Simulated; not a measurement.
# LaO3Si, r2SCAN with spin-orbit coupling: a self-consistent calculation at fixed positions

Program: an electronic-structure code (development build), plane waves with its own PAW datasets. The cell is a known structure type with other elements put in, then strained and with its atoms displaced. It was generated, and needn't be a real material.

## Input

Lengths are in Å, energies in eV and positions fractional. Keys for the starting density, mixing and convergence are left out.

```yaml
crystal:
  lattice:
    - [3.8147, -0.012715, 0.051791]
    - [-0.012715, 3.701553, -0.008848]
    - [0.051791, -0.008848, 3.744475]
  atoms:
    - { symbol: La, position: [0.49585, 0.508899, 0.513014] }
    - { symbol: O, position: [0.520289, 0.987169, 0.006217] }
    - { symbol: O, position: [0.000158, 0.500122, 0.004706] }
    - { symbol: O, position: [0.005649, 0.988177, 0.471365] }
    - { symbol: Si, position: [0.005168, 0.002225, 0.014898] }
kpoints:
  mp_grid: { grid: [5, 5, 5], shift: [0.0, 0.5, 0.5] }
magnetization:
  noncollinear: true
  spin_orbit: true
scf:
  occupations: { method: fermi_dirac }
hamiltonian:
  pseudopotentials: { kind: paw_fr }
  xc: r2scan
basis:
  ecutwfc: 500
```

## Result

- Free energy: -8600.6147 eV per cell, -1720.1229 eV per atom (its zero depends on the PAW datasets)
- Energy extrapolated to zero smearing: -8600.5844 eV per cell
- Valence electrons: 33
- k-points at the start of the run: 63
- Spin: spinor wavefunctions, with every site's spin moment under 0.01 μB

Electrons near each atom are the smooth valence density's integral over a sphere (radii in Å: La 1.40, O 0.95, Si 1.40). The spheres may overlap, only waves up to 11 Å⁻¹ are summed, and the values aren't ionic charges.

| Atom | Electrons |
|---|---|
| La 1 | 8.32 |
| O 2 | 5.84 |
| O 3 | 5.87 |
| O 4 | 5.89 |
| Si 5 | 5.38 |

Long-wave Fourier components of the smooth valence density, as its integral over the cell times exp(-iG·r), in electrons:

| h k l | d, Å | Re | Im |
|---|---|---|---|
| 1 0 0 | 3.814 | 1.02 | 0.25 |
| 0 0 1 | 3.743 | 1.10 | -0.94 |
| 0 1 0 | 3.701 | 1.03 | 1.07 |
| 1 0 1 | 2.709 | -0.13 | -0.32 |
| 1 -1 0 | 2.665 | -0.26 | 0.66 |
| 1 1 0 | 2.647 | -0.35 | 0.24 |
| 0 1 -1 | 2.638 | -0.42 | 0.95 |
| 1 0 -1 | 2.636 | -0.31 | 1.76 |
| 0 1 1 | 2.626 | -0.33 | -1.25 |
| 1 -1 1 | 2.194 | -12.0 | 0.67 |
| 1 1 1 | 2.178 | -11.9 | -0.18 |
| 1 -1 -1 | 2.148 | -11.5 | 1.17 |
| 1 1 -1 | 2.146 | -11.7 | 0.34 |
| 2 0 0 | 1.907 | 9.71 | -0.90 |

This state isn't known to be the ground state.
